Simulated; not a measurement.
# Mo2Al3Ga2, a composed functional: a self-consistent calculation at fixed positions

Program: an electronic-structure code (development build), plane waves with its own PAW datasets. The cell is a known structure type with other elements put in, at an estimated volume. It was generated, and needn't be a real material.

## Input

Lengths are in Å, energies in eV and positions fractional. Keys for the starting density, mixing and convergence are left out.

```yaml
crystal:
  lattice:
    - [0.0, 3.78805, 0.0]
    - [4.796783, -1.894025, 0.0]
    - [1.22348, 0.0, -6.089727]
  atoms:
    - { symbol: Mo, position: [0.6202, 0.2404, 0.677] }
    - { symbol: Mo, position: [0.3798, 0.7596, 0.323] }
    - { symbol: Al, position: [0.3058, 0.6116, 0.8658] }
    - { symbol: Al, position: [0.6942, 0.3884, 0.1342] }
    - { symbol: Al, position: [0.0, 0.0, 0.0] }
    - { symbol: Ga, position: [0.0931, 0.1862, 0.3597] }
    - { symbol: Ga, position: [0.9069, 0.8138, 0.6403] }
kpoints:
  mp_grid: { grid: [5, 4, 3], shift: [0.0, 0.0, 0.0] }
magnetization:
  spin_polarized: false
scf:
  occupations: { method: fermi_dirac }
  lower_state_search: "off"
hamiltonian:
  pseudopotentials: { kind: paw }
  xc: { exchange: { rpw86: 0.44, pbe: 0.56 }, correlation: lyp }
basis:
  ecutwfc: 420
```

## Result

- Free energy: -19163.3776 eV per cell, -2737.6254 eV per atom (its zero depends on the PAW datasets)
- Energy extrapolated to zero smearing: -19163.2959 eV per cell
- Valence electrons: 63
- k-points at the start of the run: 31
- Spin: not polarised

Electrons near each atom are the smooth valence density's integral over a sphere (radii in Å: Mo 1.40, Al 1.40, Ga 1.40). The spheres may overlap, only waves up to 11 Å⁻¹ are summed, and the values aren't ionic charges.

| Atom | Electrons |
|---|---|
| Mo 1 | 12.51 |
| Mo 2 | 12.51 |
| Al 3 | 2.36 |
| Al 4 | 2.36 |
| Al 5 | 2.30 |
| Ga 6 | 12.65 |
| Ga 7 | 12.65 |

Long-wave Fourier components of the smooth valence density, as its integral over the cell times exp(-iG·r), in electrons:

| h k l | d, Å | Re | Im |
|---|---|---|---|
| 0 0 1 | 6.090 | -20.7 | 0.00 |
| 0 1 0 | 4.703 | 9.05 | 0.00 |
| 0 1 1 | 4.137 | -3.96 | 0.00 |
| 1 0 0 | 3.514 | 3.66 | 0.00 |
| 1 -1 0 | 3.514 | 3.66 | 0.00 |
| 0 1 -1 | 3.411 | -6.28 | 0.00 |
| 1 0 1 | 3.145 | -21.5 | 0.00 |
| 1 -1 -1 | 3.145 | -21.5 | 0.00 |
| 0 0 2 | 3.045 | -12.7 | 0.00 |
| 1 0 -1 | 2.951 | 11.9 | 0.00 |
| 1 -1 1 | 2.951 | 11.9 | 0.00 |
| 0 1 2 | 2.822 | 2.65 | 0.00 |
| 1 1 0 | 2.415 | 4.88 | 0.00 |
| 1 -2 0 | 2.415 | 4.88 | 0.00 |

This state isn't known to be the ground state.
